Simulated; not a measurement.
# Fe3I, a composed functional: a self-consistent calculation at fixed positions

Program: an electronic-structure code (development build), plane waves with its own PAW datasets. The cell is a known structure type with other elements put in, at an estimated volume. It was generated, and needn't be a real material.

## Input

Lengths are in Å, energies in eV and positions fractional. Keys for the starting density, mixing and convergence are left out.

```yaml
crystal:
  lattice:
    - [4.173107, 0.0, 0.0]
    - [0.0, 4.173107, 0.0]
    - [0.0, 0.0, 4.173107]
  atoms:
    - { symbol: Fe, position: [0.0, 0.5, 0.5] }
    - { symbol: Fe, position: [0.5, 0.0, 0.5] }
    - { symbol: Fe, position: [0.5, 0.5, 0.0] }
    - { symbol: I, position: [0.0, 0.0, 0.0] }
kpoints:
  mp_grid: { grid: [4, 4, 4], shift: [0.5, 0.5, 0.5] }
magnetization:
  spin_polarized: false
scf:
  occupations: { method: fermi_dirac }
  lower_state_search: "off"
hamiltonian:
  pseudopotentials: { kind: paw }
  xc: { exchange: slater, correlation: lda }
basis:
  ecutwfc: 420
```

## Result

- Free energy: -20608.7930 eV per cell, -5152.1982 eV per atom (its zero depends on the PAW datasets)
- Energy extrapolated to zero smearing: -20608.5947 eV per cell
- Valence electrons: 65
- k-points at the start of the run: 4
- Spin: not polarised

Electrons near each atom are the smooth valence density's integral over a sphere (radii in Å: Fe 1.40, I 1.40). The spheres may overlap, only waves up to 11 Å⁻¹ are summed, and the values aren't ionic charges.

| Atom | Electrons |
|---|---|
| Fe 1 | 15.25 |
| Fe 2 | 15.25 |
| Fe 3 | 15.25 |
| I 4 | 14.97 |

Long-wave Fourier components of the smooth valence density, as its integral over the cell times exp(-iG·r), in electrons:

| h k l | d, Å | Re | Im |
|---|---|---|---|
| 0 0 1 | 4.173 | -0.79 | 0.00 |
| 0 1 0 | 4.173 | -0.79 | 0.00 |
| 1 0 0 | 4.173 | -0.79 | 0.00 |
| 0 1 1 | 2.951 | -1.41 | 0.00 |
| 0 1 -1 | 2.951 | -1.41 | 0.00 |
| 1 0 1 | 2.951 | -1.41 | 0.00 |
| 1 0 -1 | 2.951 | -1.41 | 0.00 |
| 1 1 0 | 2.951 | -1.41 | 0.00 |
| 1 -1 0 | 2.951 | -1.41 | 0.00 |
| 1 1 1 | 2.409 | 37.7 | 0.00 |
| 1 1 -1 | 2.409 | 37.7 | 0.00 |
| 1 -1 1 | 2.409 | 37.7 | 0.00 |
| 1 -1 -1 | 2.409 | 37.7 | 0.00 |
| 0 0 2 | 2.087 | 33.1 | 0.00 |

This state isn't known to be the ground state.
